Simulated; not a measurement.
# HgSe6, a composed functional: a self-consistent calculation at fixed positions

Program: an electronic-structure code (development build), plane waves with its own PAW datasets. The cell is a known structure type with other elements put in, at an estimated volume. It was generated, and needn't be a real material.

## Input

Lengths are in Å, energies in eV and positions fractional. Keys for the starting density, mixing and convergence are left out.

```yaml
crystal:
  lattice:
    - [5.746427, 0.0, 0.0]
    - [0.0, 5.746427, 0.0]
    - [0.0, 0.0, 5.746427]
  atoms:
    - { symbol: Hg, position: [0.0, 0.0, 0.0] }
    - { symbol: Se, position: [0.207, 0.5, 0.5] }
    - { symbol: Se, position: [0.5, 0.207, 0.5] }
    - { symbol: Se, position: [0.793, 0.5, 0.5] }
    - { symbol: Se, position: [0.5, 0.793, 0.5] }
    - { symbol: Se, position: [0.5, 0.5, 0.207] }
    - { symbol: Se, position: [0.5, 0.5, 0.793] }
kpoints:
  mp_grid: { grid: [3, 3, 3], shift: [0.0, 0.0, 0.0] }
magnetization:
  spin_polarized: false
scf:
  occupations: { method: fermi_dirac, width: 0.0508 }
  lower_state_search: "off"
hamiltonian:
  pseudopotentials: { kind: paw }
  xc: { exchange: { pbe: 0.59, rpbe: 0.41 }, correlation: pbesol }
basis:
  ecutwfc: 420
```

## Result

- Free energy: -46692.1664 eV per cell, -6670.3095 eV per atom (its zero depends on the PAW datasets)
- Energy extrapolated to zero smearing: -46692.1637 eV per cell
- Valence electrons: 116
- k-points at the start of the run: 4
- Spin: not polarised

Electrons near each atom are the smooth valence density's integral over a sphere (radii in Å: Hg 1.40, Se 1.40). The spheres may overlap, only waves up to 11 Å⁻¹ are summed, and the values aren't ionic charges.

| Atom | Electrons |
|---|---|
| Hg 1 | 18.49 |
| Se 2 | 15.52 |
| Se 3 | 15.52 |
| Se 4 | 15.52 |
| Se 5 | 15.52 |
| Se 6 | 15.52 |
| Se 7 | 15.52 |

Long-wave Fourier components of the smooth valence density, as its integral over the cell times exp(-iG·r), in electrons:

| h k l | d, Å | Re | Im |
|---|---|---|---|
| 0 0 1 | 5.746 | -31.5 | 0.00 |
| 0 1 0 | 5.746 | -31.5 | 0.00 |
| 1 0 0 | 5.746 | -31.5 | 0.00 |
| 0 1 1 | 4.063 | 27.0 | 0.00 |
| 0 1 -1 | 4.063 | 27.0 | 0.00 |
| 1 0 1 | 4.063 | 27.0 | 0.00 |
| 1 0 -1 | 4.063 | 27.0 | 0.00 |
| 1 1 0 | 4.063 | 27.0 | 0.00 |
| 1 -1 0 | 4.063 | 27.0 | 0.00 |
| 1 1 1 | 3.318 | 32.0 | 0.00 |
| 1 1 -1 | 3.318 | 32.0 | 0.00 |
| 1 -1 1 | 3.318 | 32.0 | 0.00 |
| 1 -1 -1 | 3.318 | 32.0 | 0.00 |
| 0 0 2 | 2.873 | 36.1 | 0.00 |

This state isn't known to be the ground state.
